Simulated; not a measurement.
# P4O10, BLYP: a self-consistent calculation at fixed positions

Program: an electronic-structure code (development build), plane waves with its own PAW datasets. The cell is a known structure type with other elements put in, at an estimated volume, with no exact symmetry. It was generated, and needn't be a real material.

## Input

Lengths are in Å, energies in eV and positions fractional. Keys for the starting density, mixing and convergence are left out.

```yaml
crystal:
  lattice:
    - [-0.00113881, 4.10595631, 2.66529768]
    - [0.00537039, -4.10843395, 2.66911615]
    - [8.2552245, -0.00530405, -2.66065098]
  atoms:
    - { symbol: P, position: [0.351875, 0.004624, 0.350224] }
    - { symbol: P, position: [0.64036, 0.975686, 0.655787] }
    - { symbol: P, position: [0.752511, 0.935132, 0.162228] }
    - { symbol: P, position: [0.754385, 0.599999, 0.839103] }
    - { symbol: O, position: [0.506353, 0.343007, 0.39121] }
    - { symbol: O, position: [0.978572, 0.118034, 0.610351] }
    - { symbol: O, position: [0.844962, 0.189577, 0.095896] }
    - { symbol: O, position: [0.084799, 0.758232, 0.885743] }
    - { symbol: O, position: [0.450486, 0.816125, 0.239103] }
    - { symbol: O, position: [0.607323, 0.243166, 0.769739] }
    - { symbol: O, position: [0.986856, 0.843115, 0.275372] }
    - { symbol: O, position: [0.578011, 0.715075, 0.718573] }
    - { symbol: O, position: [0.36492, 0.839915, 0.49369] }
    - { symbol: O, position: [0.611126, 0.607825, 0.008572] }
kpoints:
  mp_grid: { grid: [4, 4, 2], shift: [0.0, 0.0, 0.0] }
magnetization:
  spin_polarized: false
scf:
  occupations: { method: fermi_dirac }
  lower_state_search: "off"
hamiltonian:
  pseudopotentials: { kind: paw }
  xc: blyp
basis:
  ecutwfc: 420
```

## Result

- Free energy: -8731.3245 eV per cell, -623.6660 eV per atom (its zero depends on the PAW datasets)
- Energy extrapolated to zero smearing: -8731.3245 eV per cell
- Valence electrons: 80
- k-points at the start of the run: 20
- Spin: not polarised

Electrons near each atom are the smooth valence density's integral over a sphere (radii in Å: P 1.39, O 0.95). The spheres may overlap, only waves up to 11 Å⁻¹ are summed, and the values aren't ionic charges.

| Atom | Electrons |
|---|---|
| P 1 | 9.78 |
| P 2 | 9.29 |
| P 3 | 8.75 |
| P 4 | 9.23 |
| O 5 | 5.88 |
| O 6 | 5.67 |
| O 7 | 5.95 |
| O 8 | 5.93 |
| O 9 | 6.07 |
| O 10 | 6.07 |
| O 11 | 5.99 |
| O 12 | 6.24 |
| O 13 | 6.03 |
| O 14 | 5.83 |

Long-wave Fourier components of the smooth valence density, as its integral over the cell times exp(-iG·r), in electrons:

| h k l | d, Å | Re | Im |
|---|---|---|---|
| 0 0 1 | 8.257 | -1.15 | 0.03 |
| 0 1 0 | 4.322 | 11.4 | 11.8 |
| 0 1 -1 | 4.317 | -10.7 | 10.2 |
| 1 0 0 | 4.317 | -11.3 | 11.7 |
| 1 0 -1 | 4.316 | 12.6 | 10.9 |
| 0 0 2 | 4.129 | -8.51 | 0.41 |
| 1 -1 0 | 4.107 | 0.29 | 0.02 |
| 1 -1 -1 | 3.680 | 1.77 | -1.66 |
| 1 -1 1 | 3.675 | 2.06 | 0.22 |
| 0 1 1 | 3.477 | -5.63 | -1.18 |
| 1 0 1 | 3.472 | 0.66 | 9.16 |
| 1 0 -2 | 3.470 | -7.24 | 0.13 |
| 0 1 -2 | 3.469 | 0.59 | 4.96 |
| 1 -1 -2 | 2.914 | -22.2 | 2.76 |

This state isn't known to be the ground state.
